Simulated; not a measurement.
# Ag3Ti, r2SCAN: a self-consistent calculation at fixed positions

Program: an electronic-structure code (development build), plane waves with its own PAW datasets. The cell is a known structure type with other elements put in, at an estimated volume. It was generated, and needn't be a real material.

## Input

Lengths are in Å, energies in eV and positions fractional. Keys for the starting density, mixing and convergence are left out.

```yaml
crystal:
  lattice:
    - [4.237719, 0.0, 0.0]
    - [0.0, 4.237719, 0.0]
    - [0.0, 0.0, 4.237719]
  atoms:
    - { symbol: Ag, position: [0.0, 0.5, 0.5] }
    - { symbol: Ag, position: [0.5, 0.0, 0.5] }
    - { symbol: Ag, position: [0.5, 0.5, 0.0] }
    - { symbol: Ti, position: [0.0, 0.0, 0.0] }
kpoints:
  mp_grid: { grid: [4, 4, 4], shift: [0.5, 0.5, 0.5] }
magnetization:
  spin_polarized: false
scf:
  occupations: { method: fermi_dirac, width: 0.0127 }
  lower_state_search: "off"
hamiltonian:
  pseudopotentials: { kind: paw }
  xc: r2scan
basis:
  ecutwfc: 500
```

## Result

- Free energy: -25314.7658 eV per cell, -6328.6915 eV per atom (its zero depends on the PAW datasets)
- Energy extrapolated to zero smearing: -25314.7656 eV per cell
- Valence electrons: 69
- k-points at the start of the run: 4
- Spin: not polarised

Electrons near each atom are the smooth valence density's integral over a sphere (radii in Å: Ag 1.40, Ti 1.40). The spheres may overlap, only waves up to 11 Å⁻¹ are summed, and the values aren't ionic charges.

| Atom | Electrons |
|---|---|
| Ag 1 | 18.09 |
| Ag 2 | 18.09 |
| Ag 3 | 18.09 |
| Ti 4 | 10.46 |

Long-wave Fourier components of the smooth valence density, as its integral over the cell times exp(-iG·r), in electrons:

| h k l | d, Å | Re | Im |
|---|---|---|---|
| 0 0 1 | 4.238 | -6.34 | 0.00 |
| 0 1 0 | 4.238 | -6.34 | 0.00 |
| 1 0 0 | 4.238 | -6.34 | 0.00 |
| 0 1 1 | 2.997 | -5.50 | 0.00 |
| 0 1 -1 | 2.997 | -5.50 | 0.00 |
| 1 0 1 | 2.997 | -5.50 | 0.00 |
| 1 0 -1 | 2.997 | -5.50 | 0.00 |
| 1 1 0 | 2.997 | -5.50 | 0.00 |
| 1 -1 0 | 2.997 | -5.50 | 0.00 |
| 1 1 1 | 2.447 | 37.7 | 0.00 |
| 1 1 -1 | 2.447 | 37.7 | 0.00 |
| 1 -1 1 | 2.447 | 37.7 | 0.00 |
| 1 -1 -1 | 2.447 | 37.7 | 0.00 |
| 0 0 2 | 2.119 | 32.4 | 0.00 |

This state isn't known to be the ground state.
